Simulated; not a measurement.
# Cl2N2Ti2, a composed functional: a self-consistent calculation at fixed positions

Program: an electronic-structure code (development build), plane waves with its own PAW datasets. The cell is strained, with displaced atoms. It was generated, and needn't be a real material.

## Input

Lengths are in Å, energies in eV and positions fractional. Keys for the starting density, mixing and convergence are left out.

```yaml
crystal:
  lattice:
    - [3.85966, -0.042911, -0.005074]
    - [-0.035511, 3.177633, -0.056593]
    - [-0.010057, -0.135542, 7.284275]
  atoms:
    - { symbol: Cl, position: [0.007771, 0.002543, 0.345482], spin: 0.0 }
    - { symbol: Cl, position: [0.525055, 0.51328, 0.676464], spin: 0.0 }
    - { symbol: "N", position: [0.010538, 0.037434, 0.936562], spin: 0.0 }
    - { symbol: "N", position: [0.505459, 0.499497, 0.03352], spin: 0.0 }
    - { symbol: Ti, position: [0.011806, 0.524872, 0.085211], spin: 1.0 }
    - { symbol: Ti, position: [0.508286, 0.006907, 0.907188], spin: 1.0 }
kpoints:
  mp_grid: { grid: [3, 3, 2], shift: [0, 0, 0] }
magnetization:
  spin_polarized: true
scf:
  occupations: { method: fermi_dirac }
hamiltonian:
  pseudopotentials: { kind: paw }
  xc:
    exchange: pbe
    correlation: pbe
    exx: { coeff: 0.113, omega: 0.151 }
basis:
  ecutwfc: 420
```

## Result

The hybrid ran on the mesh above. Its free energy and density were then corrected to a 5×6×3 mesh, by adding the change that a PBE run showed between the two meshes.

- Free energy: -7934.3685 eV per cell, -1322.3947 eV per atom (its zero depends on the PAW datasets)
- Valence electrons: 48
- k-points at the start of the run: 10
- Spin: collinear, with every site's spin moment under 0.01 μB

Electrons near each atom are the smooth valence density's integral over a sphere (radii in Å: Cl 1.28, N 1.02, Ti 1.40). The spheres may overlap, only waves up to 11 Å⁻¹ are summed, and the values aren't ionic charges.

| Atom | Electrons |
|---|---|
| Cl 1 | 6.25 |
| Cl 2 | 6.36 |
| N 3 | 5.18 |
| N 4 | 5.28 |
| Ti 5 | 11.99 |
| Ti 6 | 12.55 |

Long-wave Fourier components of the smooth valence density, as its integral over the cell times exp(-iG·r), in electrons:

| h k l | d, Å | Re | Im |
|---|---|---|---|
| 0 0 1 | 7.281 | 20.8 | 1.73 |
| 1 0 0 | 3.859 | -0.02 | 0.18 |
| 0 0 2 | 3.640 | 9.31 | 2.20 |
| 1 0 -1 | 3.414 | 0.59 | 12.7 |
| 1 0 1 | 3.405 | -1.70 | -13.5 |
| 0 1 0 | 3.175 | 0.01 | 0.26 |
| 0 1 -1 | 2.950 | -1.52 | -3.68 |
| 0 1 1 | 2.873 | -0.03 | 3.38 |
| 1 0 -2 | 2.652 | 0.61 | 2.96 |
| 1 0 2 | 2.644 | 0.47 | -3.73 |
| 1 -1 0 | 2.479 | -1.30 | -0.33 |
| 0 1 -2 | 2.437 | -2.31 | -18.3 |
| 0 0 3 | 2.427 | 6.97 | -0.11 |
| 1 1 0 | 2.425 | -1.42 | 0.27 |

This state isn't known to be the ground state.
